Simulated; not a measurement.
# Cu4Sc4O8, PBE +U: a self-consistent calculation at fixed positions

Program: an electronic-structure code (development build), plane waves with its own PAW datasets. The cell matches entry 4000166 of the Crystallography Open Database, at 0.990 times its volume per atom.

## Input

Lengths are in Å, energies in eV and positions fractional. Keys for the starting density, mixing and convergence are left out.

```yaml
crystal:
  lattice:
    - [3.22447882, 0.0, 0.0]
    - [-1.61223941, 2.79248217, 0.0]
    - [0.0, 0.0, 22.76677169]
  atoms:
    - { symbol: Cu, position: [0.3333, 0.6667, 0.125] }
    - { symbol: Cu, position: [0.3333, 0.6667, 0.625] }
    - { symbol: Cu, position: [0.6666, 0.3333, 0.375] }
    - { symbol: Cu, position: [0.6666, 0.3333, 0.875] }
    - { symbol: Sc, position: [0.0, 0.0, 0.0] }
    - { symbol: Sc, position: [0.0, 0.0, 0.5] }
    - { symbol: Sc, position: [0.0, 0.0, 0.25] }
    - { symbol: Sc, position: [0.0, 0.0, 0.75] }
    - { symbol: O, position: [0.3333, 0.6667, 0.04492] }
    - { symbol: O, position: [0.3333, 0.6667, 0.54492] }
    - { symbol: O, position: [0.6666, 0.3333, 0.29492] }
    - { symbol: O, position: [0.6666, 0.3333, 0.79492] }
    - { symbol: O, position: [0.3333, 0.6667, 0.20508] }
    - { symbol: O, position: [0.3333, 0.6667, 0.70508] }
    - { symbol: O, position: [0.6667, 0.3334, 0.45508] }
    - { symbol: O, position: [0.6667, 0.3334, 0.95508] }
kpoints:
  mp_grid: { grid: [6, 6, 1], shift: [0.0, 0.0, 0.5] }
magnetization:
  spin_polarized: false
scf:
  occupations: { method: fermi_dirac }
hamiltonian:
  pseudopotentials: { kind: paw }
  xc: pbe
  hubbard:
    projectors: all-electron-ortho-atomic
    sites: [{ species: Cu, l: d, u_eff: 1.39 }]
basis:
  ecutwfc: 420
```

## Result

- Free energy: -39600.6958 eV per cell, -2475.0435 eV per atom (its zero depends on the PAW datasets)
- Energy extrapolated to zero smearing: -39600.6958 eV per cell
- Valence electrons: 168
- k-points at the start of the run: 20
- Spin: not polarised

Electrons near each atom are the smooth valence density's integral over a sphere (radii in Å: Cu 1.40, Sc 1.40, O 0.95). The spheres may overlap, only waves up to 11 Å⁻¹ are summed, and the values aren't ionic charges.

| Atom | Electrons |
|---|---|
| Cu 1 | 19.07 |
| Cu 2 | 19.07 |
| Cu 3 | 19.07 |
| Cu 4 | 19.07 |
| Sc 5 | 9.94 |
| Sc 6 | 9.94 |
| Sc 7 | 9.94 |
| Sc 8 | 9.94 |
| O 9 | 5.77 |
| O 10 | 5.77 |
| O 11 | 5.77 |
| O 12 | 5.77 |
| O 13 | 5.77 |
| O 14 | 5.77 |
| O 15 | 5.77 |
| O 16 | 5.77 |

Eigenvalues of the Hubbard occupation matrices (for one spin):

- Cu 1 3d: 0.86 0.99 0.99 1.00 1.00
- Cu 2 3d: 0.86 0.99 0.99 1.00 1.00
- Cu 3 3d: 0.86 0.99 0.99 1.00 1.00
- Cu 4 3d: 0.86 0.99 0.99 1.00 1.00

Long-wave Fourier components of the smooth valence density, as its integral over the cell times exp(-iG·r), in electrons:

| h k l | d, Å | Re | Im |
|---|---|---|---|
| 0 0 4 | 5.692 | -14.4 | 0.00 |
| 0 0 8 | 2.846 | 59.2 | 0.00 |
| 0 1 0 | 2.792 | -21.7 | 0.00 |
| 1 0 0 | 2.792 | -21.7 | -0.01 |
| 1 -1 0 | 2.792 | -21.7 | -0.01 |
| 0 1 2 | 2.712 | 63.5 | 0.00 |
| 0 1 -2 | 2.712 | -63.5 | 0.00 |
| 1 0 2 | 2.712 | -63.5 | -0.02 |
| 1 0 -2 | 2.712 | 63.5 | 0.02 |
| 1 -1 2 | 2.712 | 63.5 | 0.02 |
| 1 -1 -2 | 2.712 | -63.5 | -0.02 |
| 0 1 4 | 2.507 | 41.1 | 0.00 |
| 0 1 -4 | 2.507 | 41.1 | 0.00 |
| 1 0 4 | 2.507 | 41.1 | 0.01 |

This state isn't known to be the ground state.
